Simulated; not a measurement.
# O2Cl4Cs2Tb, PBE: a self-consistent calculation at fixed positions

Program: an electronic-structure code (development build), plane waves with its own PAW datasets. The cell is disordered. It was generated, and needn't be a real material.

## Input

Lengths are in Å, energies in eV and positions fractional. Keys for the starting density, mixing and convergence are left out.

```yaml
crystal:
  lattice:
    - [5.743108, 0.537223, -1.172633]
    - [0.41414, 7.223127, -0.27667]
    - [-0.543524, -0.891798, 7.340728]
  atoms:
    - { symbol: O, position: [0.700734, 0.463571, 0.243301] }
    - { symbol: O, position: [0.558594, 0.636238, 0.480923] }
    - { symbol: Cl, position: [0.272894, 0.491377, 0.181009] }
    - { symbol: Cl, position: [0.720262, 0.979049, 0.76623] }
    - { symbol: Cl, position: [0.559636, 0.255902, 0.975495] }
    - { symbol: Cl, position: [0.05619, 0.825635, 0.541522] }
    - { symbol: Cs, position: [0.989433, 0.323009, 0.674251] }
    - { symbol: Cs, position: [0.404458, 0.032391, 0.299684] }
    - { symbol: Tb, position: [0.487885, 0.667497, 0.860455] }
kpoints:
  mp_grid: { grid: [3, 3, 3], shift: [0.5, 0.0, 0.5] }
magnetization:
  spin_polarized: false
scf:
  occupations: { method: fermi_dirac }
  lower_state_search: "off"
hamiltonian:
  pseudopotentials: { kind: paw }
  xc: pbe
basis:
  ecutwfc: 420
```

## Result

- Free energy: -26733.3532 eV per cell, -2970.3726 eV per atom (its zero depends on the PAW datasets)
- Energy extrapolated to zero smearing: -26732.7915 eV per cell
- Valence electrons: 77
- k-points at the start of the run: 14
- Spin: not polarised

Electrons near each atom are the smooth valence density's integral over a sphere (radii in Å: O 0.95, Cl 1.28, Cs 1.40, Tb 1.40). The spheres may overlap, only waves up to 11 Å⁻¹ are summed, and the values aren't ionic charges.

| Atom | Electrons |
|---|---|
| O 1 | 5.22 |
| O 2 | 5.25 |
| Cl 3 | 6.06 |
| Cl 4 | 6.14 |
| Cl 5 | 6.11 |
| Cl 6 | 6.13 |
| Cs 7 | 6.68 |
| Cs 8 | 6.67 |
| Tb 9 | 16.66 |

Long-wave Fourier components of the smooth valence density, as its integral over the cell times exp(-iG·r), in electrons:

| h k l | d, Å | Re | Im |
|---|---|---|---|
| 0 1 0 | 7.097 | -11.4 | 9.79 |
| 0 0 1 | 7.063 | 2.94 | 9.04 |
| 1 0 0 | 5.614 | -23.3 | 3.10 |
| 0 1 -1 | 5.353 | 2.22 | -7.16 |
| 1 0 -1 | 5.090 | -9.06 | -0.07 |
| 0 1 1 | 4.719 | -15.0 | 0.14 |
| 1 1 0 | 4.673 | 10.6 | -10.2 |
| 1 1 -1 | 4.580 | -0.47 | -1.51 |
| 1 -1 0 | 4.175 | 4.86 | 11.0 |
| 1 0 1 | 3.924 | -19.6 | -0.60 |
| 1 -1 -1 | 3.800 | 18.8 | 3.69 |
| 0 2 0 | 3.549 | -0.15 | -6.89 |
| 0 0 2 | 3.531 | -7.17 | 9.28 |
| 1 1 1 | 3.450 | 7.30 | 7.39 |

This state isn't known to be the ground state.
